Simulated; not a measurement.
# Rb4Mn2Na2O8, PBE: a self-consistent calculation at fixed positions

Program: an electronic-structure code (development build), plane waves with its own PAW datasets. The cell is strained, with displaced atoms. It was generated, and needn't be a real material.

## Input

Lengths are in Å, energies in eV and positions fractional. Keys for the starting density, mixing and convergence are left out.

```yaml
crystal:
  lattice:
    - [5.870194, -0.020523, -0.007249]
    - [-0.020781, 5.883685, -0.055253]
    - [-0.315757, -0.072308, 7.848626]
  atoms:
    - { symbol: Rb, position: [0.284684, 0.253914, 0.500808] }
    - { symbol: Rb, position: [0.684685, 0.735802, 0.502027] }
    - { symbol: Rb, position: [0.840914, 0.244458, 0.816998] }
    - { symbol: Rb, position: [0.14342, 0.751416, 0.182268] }
    - { symbol: Mn, position: [0.773372, 0.264601, 0.241998] }
    - { symbol: Mn, position: [0.201779, 0.745228, 0.736241] }
    - { symbol: Na, position: [0.361443, 0.24517, 0.0221] }
    - { symbol: Na, position: [0.632516, 0.747321, 0.972998] }
    - { symbol: O, position: [0.782467, 0.265015, 0.472496] }
    - { symbol: O, position: [0.197563, 0.741829, 0.539681] }
    - { symbol: O, position: [0.054415, 0.239557, 0.173319] }
    - { symbol: O, position: [0.951004, 0.740575, 0.826516] }
    - { symbol: O, position: [0.6408, 0.017597, 0.184732] }
    - { symbol: O, position: [0.364992, 0.498318, 0.82535] }
    - { symbol: O, position: [0.345259, 0.988202, 0.817501] }
    - { symbol: O, position: [0.633802, 0.474571, 0.176283] }
kpoints:
  mp_grid: { grid: [3, 3, 3], shift: [0.5, 0.5, 0.0] }
magnetization:
  spin_polarized: false
scf:
  occupations: { method: fermi_dirac }
  lower_state_search: "off"
hamiltonian:
  pseudopotentials: { kind: paw }
  xc: pbe
basis:
  ecutwfc: 420
```

## Result

- Free energy: -28384.6875 eV per cell, -1774.0430 eV per atom (its zero depends on the PAW datasets)
- Energy extrapolated to zero smearing: -28384.4389 eV per cell
- Valence electrons: 132
- k-points at the start of the run: 14
- Spin: not polarised

Electrons near each atom are the smooth valence density's integral over a sphere (radii in Å: Rb 1.40, Mn 1.40, Na 1.40, O 0.95). The spheres may overlap, only waves up to 11 Å⁻¹ are summed, and the values aren't ionic charges.

| Atom | Electrons |
|---|---|
| Rb 1 | 7.49 |
| Rb 2 | 7.49 |
| Rb 3 | 7.48 |
| Rb 4 | 7.48 |
| Mn 5 | 17.30 |
| Mn 6 | 17.43 |
| Na 7 | 8.61 |
| Na 8 | 8.49 |
| O 9 | 5.59 |
| O 10 | 5.84 |
| O 11 | 5.64 |
| O 12 | 5.71 |
| O 13 | 5.68 |
| O 14 | 5.58 |
| O 15 | 5.63 |
| O 16 | 5.81 |

Long-wave Fourier components of the smooth valence density, as its integral over the cell times exp(-iG·r), in electrons:

| h k l | d, Å | Re | Im |
|---|---|---|---|
| 0 0 1 | 7.847 | 11.0 | 0.83 |
| 0 1 0 | 5.883 | -2.75 | -1.30 |
| 1 0 0 | 5.865 | -1.51 | -0.10 |
| 1 0 -1 | 4.794 | -34.9 | -0.59 |
| 0 1 -1 | 4.750 | 30.7 | -2.15 |
| 0 1 1 | 4.665 | -28.1 | -1.88 |
| 1 0 1 | 4.607 | 20.0 | 3.01 |
| 1 -1 0 | 4.170 | -17.9 | -4.22 |
| 1 1 0 | 4.137 | 18.9 | 0.58 |
| 0 0 2 | 3.924 | -14.9 | -3.45 |
| 1 1 -1 | 3.726 | -0.37 | 0.95 |
| 1 -1 -1 | 3.707 | 3.52 | -0.76 |
| 1 -1 1 | 3.658 | 13.9 | 0.30 |
| 1 1 1 | 3.597 | -14.8 | -0.18 |

This state isn't known to be the ground state.
